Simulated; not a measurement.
# OsCoC2O7, r2SCAN: a self-consistent calculation at fixed positions

Program: an electronic-structure code (development build), plane waves with its own PAW datasets. The cell is a known structure type with other elements put in, then strained and with its atoms displaced. It was generated, and needn't be a real material.

## Input

Lengths are in Å, energies in eV and positions fractional. Keys for the starting density, mixing and convergence are left out.

```yaml
crystal:
  lattice:
    - [1.594024, -3.875568, 0.023634]
    - [2.468626, 1.928333, 3.838582]
    - [-2.440967, -1.972231, 3.85716]
  atoms:
    - { symbol: Os, position: [0.723577, 0.917803, 0.529869] }
    - { symbol: Co, position: [0.727631, 0.296493, 0.911551] }
    - { symbol: C, position: [0.31452, 0.39499, 0.421809] }
    - { symbol: C, position: [0.142416, 0.812665, 0.018334] }
    - { symbol: O, position: [0.99963, 0.255213, 0.58642] }
    - { symbol: O, position: [0.4809, 0.268986, 0.26739] }
    - { symbol: O, position: [0.50681, 0.544336, 0.580577] }
    - { symbol: O, position: [0.21693, 0.533459, 0.152184] }
    - { symbol: O, position: [0.435715, 0.994444, 0.847234] }
    - { symbol: O, position: [0.951089, 0.657237, 0.865508] }
    - { symbol: O, position: [0.935193, 0.967833, 0.145812] }
kpoints:
  mp_grid: { grid: [5, 4, 4], shift: [0.0, 0.0, 0.5] }
magnetization:
  spin_polarized: false
scf:
  occupations: { method: cold, width: 0.0292 }
  lower_state_search: "off"
hamiltonian:
  pseudopotentials: { kind: paw }
  xc: r2scan
basis:
  ecutwfc: 500
```

## Result

- Free energy: -20999.5299 eV per cell, -1909.0482 eV per atom (its zero depends on the PAW datasets)
- Energy extrapolated to zero smearing: -20999.5295 eV per cell
- Valence electrons: 83
- k-points at the start of the run: 40
- Spin: not polarised

Electrons near each atom are the smooth valence density's integral over a sphere (radii in Å: Os 1.40, Co 1.39, C 1.06, O 0.95). The spheres may overlap, only waves up to 11 Å⁻¹ are summed, and the values aren't ionic charges.

| Atom | Electrons |
|---|---|
| Os 1 | 15.38 |
| Co 2 | 17.58 |
| C 3 | 5.45 |
| C 4 | 5.02 |
| O 5 | 6.00 |
| O 6 | 6.08 |
| O 7 | 5.91 |
| O 8 | 5.85 |
| O 9 | 5.98 |
| O 10 | 5.86 |
| O 11 | 5.95 |

Long-wave Fourier components of the smooth valence density, as its integral over the cell times exp(-iG·r), in electrons:

| h k l | d, Å | Re | Im |
|---|---|---|---|
| 0 0 1 | 4.744 | 3.80 | 8.16 |
| 0 1 0 | 4.743 | 1.72 | -9.40 |
| 1 0 0 | 4.026 | -2.35 | 16.8 |
| 0 1 1 | 3.848 | -3.66 | -4.42 |
| 1 0 1 | 3.482 | -5.92 | -1.01 |
| 1 -1 0 | 3.450 | -5.07 | 3.31 |
| 0 1 -1 | 3.012 | -4.74 | -5.39 |
| 1 -1 1 | 2.815 | -16.6 | -30.1 |
| 1 1 1 | 2.798 | 24.1 | -1.09 |
| 1 1 0 | 2.792 | 8.08 | 12.9 |
| 1 0 -1 | 2.776 | 16.3 | 1.14 |
| 1 -1 -1 | 2.765 | -21.9 | -8.04 |
| 0 0 2 | 2.372 | 9.60 | 2.63 |
| 0 2 0 | 2.371 | -1.41 | 10.3 |

This state isn't known to be the ground state.
